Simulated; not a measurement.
# O3Si2K2, PBE: a self-consistent calculation at fixed positions

Program: an electronic-structure code (development build), plane waves with its own PAW datasets. The cell is a known structure type with other elements put in, at an estimated volume, with no exact symmetry. It was generated, and needn't be a real material.

## Input

Lengths are in Å, energies in eV and positions fractional. Keys for the starting density, mixing and convergence are left out.

```yaml
crystal:
  lattice:
    - [2.84526517, 1.70273077, 4.6501735]
    - [-2.91547333, 1.70415972, 4.69376631]
    - [-0.03386699, -3.29185643, 4.63024222]
  atoms:
    - { symbol: O, position: [0.999742, 0.994442, 0.509778] }
    - { symbol: O, position: [0.497718, 0.992933, 0.004119] }
    - { symbol: O, position: [0.98847, 0.499802, 0.999189] }
    - { symbol: Si, position: [0.236645, 0.246404, 0.237573] }
    - { symbol: Si, position: [0.750753, 0.764603, 0.750321] }
    - { symbol: K, position: [0.017064, 0.001201, 0.996505] }
    - { symbol: K, position: [0.488082, 0.495427, 0.513502] }
kpoints:
  mp_grid: { grid: [4, 4, 4], shift: [0.0, 0.0, 0.0] }
magnetization:
  spin_polarized: false
scf:
  occupations: { method: fermi_dirac }
  lower_state_search: "off"
hamiltonian:
  pseudopotentials: { kind: paw }
  xc: pbe
basis:
  ecutwfc: 420
```

## Result

- Free energy: -6052.1645 eV per cell, -864.5949 eV per atom (its zero depends on the PAW datasets)
- Energy extrapolated to zero smearing: -6052.1644 eV per cell
- Valence electrons: 44
- k-points at the start of the run: 36
- Spin: not polarised

Electrons near each atom are the smooth valence density's integral over a sphere (radii in Å: O 0.95, Si 1.40, K 1.40). The spheres may overlap, only waves up to 11 Å⁻¹ are summed, and the values aren't ionic charges.

| Atom | Electrons |
|---|---|
| O 1 | 5.62 |
| O 2 | 5.63 |
| O 3 | 5.64 |
| Si 4 | 3.31 |
| Si 5 | 3.39 |
| K 6 | 7.87 |
| K 7 | 7.87 |

Long-wave Fourier components of the smooth valence density, as its integral over the cell times exp(-iG·r), in electrons:

| h k l | d, Å | Re | Im |
|---|---|---|---|
| 0 1 0 | 4.732 | 5.68 | 0.19 |
| 1 0 0 | 4.692 | 5.56 | -0.90 |
| 0 0 1 | 4.679 | 5.59 | 0.95 |
| 1 1 1 | 4.657 | -16.8 | -1.24 |
| 1 1 0 | 4.095 | 3.73 | -0.59 |
| 0 1 1 | 4.069 | 3.78 | -0.07 |
| 1 0 1 | 4.021 | 3.78 | -0.10 |
| 1 2 1 | 2.891 | 6.87 | -0.27 |
| 0 1 -1 | 2.883 | 7.08 | 0.15 |
| 1 0 -1 | 2.882 | 7.00 | -0.02 |
| 1 -1 0 | 2.880 | 7.08 | -0.44 |
| 2 1 1 | 2.855 | 6.68 | -0.72 |
| 1 1 2 | 2.840 | 6.66 | -1.30 |
| 1 2 0 | 2.476 | 4.07 | -0.88 |

This state isn't known to be the ground state.
